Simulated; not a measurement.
# Yb8Tl4, a composed functional: a self-consistent calculation at fixed positions

Program: an electronic-structure code (development build), plane waves with its own PAW datasets. The cell is a slab in vacuum. It was generated, and needn't be a real material.

## Input

Lengths are in Å, energies in eV and positions fractional. Keys for the starting density, mixing and convergence are left out.

```yaml
crystal:
  lattice:
    - [5.111982, 0.0, 0.0]
    - [-0.006633, 9.513805, 0.0]
    - [0.0, 0.0, 15.80624]
  atoms:
    - { symbol: Yb, position: [0.254485, 0.044874, 0.129837] }
    - { symbol: Yb, position: [0.743404, 0.537363, 0.197162] }
    - { symbol: Yb, position: [0.253648, 0.469659, 0.346497] }
    - { symbol: Yb, position: [0.779801, 0.934494, 0.410853] }
    - { symbol: Yb, position: [0.288197, 0.707724, 0.060286] }
    - { symbol: Yb, position: [0.797801, 0.211633, 0.24965] }
    - { symbol: Yb, position: [0.265723, 0.809238, 0.268351] }
    - { symbol: Yb, position: [0.7681, 0.25717, 0.036367] }
    - { symbol: Tl, position: [0.252678, 0.38149, 0.14008] }
    - { symbol: Tl, position: [0.713931, 0.880155, 0.17949] }
    - { symbol: Tl, position: [0.191417, 0.076124, 0.364089] }
    - { symbol: Tl, position: [0.727713, 0.618483, 0.395759] }
kpoints:
  mp_grid: { grid: [4, 2, 1], shift: [0.0, 0.5, 0.0] }
magnetization:
  spin_polarized: false
scf:
  occupations: { method: fermi_dirac }
  lower_state_search: standard
hamiltonian:
  pseudopotentials: { kind: paw }
  xc: { exchange: r2scan, correlation: pbe }
basis:
  ecutwfc: 500
```

## Result

- Free energy: -156252.1420 eV per cell, -13021.0118 eV per atom (its zero depends on the PAW datasets)
- Energy extrapolated to zero smearing: -156251.7277 eV per cell
- Valence electrons: 244
- k-points at the start of the run: 4
- Spin: not polarised

Electrons near each atom are the smooth valence density's integral over a sphere (radii in Å: Yb 1.40, Tl 1.40). The spheres may overlap, only waves up to 11 Å⁻¹ are summed, and the values aren't ionic charges.

| Atom | Electrons |
|---|---|
| Yb 1 | 22.07 |
| Yb 2 | 22.04 |
| Yb 3 | 21.98 |
| Yb 4 | 22.07 |
| Yb 5 | 21.95 |
| Yb 6 | 22.01 |
| Yb 7 | 22.11 |
| Yb 8 | 21.96 |
| Tl 9 | 11.46 |
| Tl 10 | 11.50 |
| Tl 11 | 11.50 |
| Tl 12 | 11.39 |

Long-wave Fourier components of the smooth valence density, as its integral over the cell times exp(-iG·r), in electrons:

| h k l | d, Å | Re | Im |
|---|---|---|---|
| 0 0 1 | 15.806 | 27.7 | -171 |
| 0 1 0 | 9.514 | 6.75 | 4.79 |
| 0 1 1 | 8.151 | -0.86 | -19.1 |
| 0 1 -1 | 8.151 | -11.8 | -13.7 |
| 0 0 2 | 7.903 | -33.4 | -13.1 |
| 0 1 2 | 6.079 | -4.07 | -1.95 |
| 0 1 -2 | 6.079 | 16.8 | -2.12 |
| 0 0 3 | 5.269 | 13.9 | -37.5 |
| 1 0 0 | 5.112 | 3.21 | -0.58 |
| 1 0 1 | 4.864 | -12.9 | -15.7 |
| 1 0 -1 | 4.864 | -3.06 | -9.90 |
| 0 2 0 | 4.757 | 5.38 | 0.17 |
| 0 1 3 | 4.609 | -5.49 | -17.5 |
| 0 1 -3 | 4.609 | -18.3 | 6.97 |

This state isn't known to be the ground state.
